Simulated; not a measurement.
# Rb2Gd2Zn2Te6, a composed functional: a self-consistent calculation at fixed positions

Program: an electronic-structure code (development build), plane waves with its own PAW datasets. The cell is a known structure type with other elements put in, then strained and with its atoms displaced. It was generated, and needn't be a real material.

## Input

Lengths are in Å, energies in eV and positions fractional. Keys for the starting density, mixing and convergence are left out.

```yaml
crystal:
  lattice:
    - [4.323404, -0.013468, -0.000929]
    - [2.187189, -8.182287, -0.006212]
    - [0.002462, -0.008045, -11.446327]
  atoms:
    - { symbol: Rb, position: [0.724362, 0.528683, 0.743866] }
    - { symbol: Rb, position: [0.261457, 0.473587, 0.26044] }
    - { symbol: Gd, position: [0.012934, 0.99204, 0.004853] }
    - { symbol: Gd, position: [0.978597, 0.008004, 0.48551] }
    - { symbol: Zn, position: [0.490457, 0.053386, 0.748967] }
    - { symbol: Zn, position: [0.575336, 0.909603, 0.241583] }
    - { symbol: Te, position: [0.385182, 0.247668, 0.960522] }
    - { symbol: Te, position: [0.629413, 0.753577, 0.445206] }
    - { symbol: Te, position: [0.626602, 0.745107, 0.072884] }
    - { symbol: Te, position: [0.375213, 0.239142, 0.564421] }
    - { symbol: Te, position: [0.086121, 0.882731, 0.750768] }
    - { symbol: Te, position: [0.979631, 0.083301, 0.23457] }
kpoints:
  mp_grid: { grid: [4, 3, 2], shift: [0.0, 0.0, 0.5] }
magnetization:
  spin_polarized: false
scf:
  occupations: { method: fermi_dirac, width: 0.0487 }
  lower_state_search: "off"
hamiltonian:
  pseudopotentials: { kind: paw }
  xc: { exchange: { slater: 0.3, rpw86: 0.7 }, correlation: lda }
basis:
  ecutwfc: 420
```

## Result

- Free energy: -74071.1090 eV per cell, -6172.5924 eV per atom (its zero depends on the PAW datasets)
- Energy extrapolated to zero smearing: -74071.0403 eV per cell
- Valence electrons: 174
- k-points at the start of the run: 12
- Spin: not polarised

Electrons near each atom are the smooth valence density's integral over a sphere (radii in Å: Rb 1.40, Gd 1.40, Zn 1.40, Te 1.40). The spheres may overlap, only waves up to 11 Å⁻¹ are summed, and the values aren't ionic charges.

| Atom | Electrons |
|---|---|
| Rb 1 | 7.44 |
| Rb 2 | 7.44 |
| Gd 3 | 15.96 |
| Gd 4 | 15.91 |
| Zn 5 | 11.32 |
| Zn 6 | 11.58 |
| Te 7 | 14.18 |
| Te 8 | 14.26 |
| Te 9 | 14.32 |
| Te 10 | 14.28 |
| Te 11 | 14.34 |
| Te 12 | 14.44 |

Long-wave Fourier components of the smooth valence density, as its integral over the cell times exp(-iG·r), in electrons:

| h k l | d, Å | Re | Im |
|---|---|---|---|
| 0 0 1 | 11.446 | 1.39 | -4.12 |
| 0 1 0 | 8.175 | 62.2 | 5.01 |
| 0 1 1 | 6.657 | 11.6 | -2.10 |
| 0 1 -1 | 6.648 | -9.43 | 1.87 |
| 0 0 2 | 5.723 | 8.23 | -7.11 |
| 0 1 2 | 4.692 | 0.79 | -8.58 |
| 0 1 -2 | 4.685 | 3.82 | -5.10 |
| 1 1 0 | 4.186 | -4.87 | 0.23 |
| 1 0 0 | 4.173 | -5.51 | 0.76 |
| 0 2 0 | 4.088 | 8.08 | 1.96 |
| 1 1 1 | 3.933 | -8.42 | 0.01 |
| 1 1 -1 | 3.930 | 12.7 | -1.97 |
| 1 0 1 | 3.921 | 13.5 | -6.29 |
| 1 0 -1 | 3.921 | -12.9 | 1.04 |

A later search on this cell and these settings reached a state 2.2 meV per atom lower, so the state above isn't the ground state.
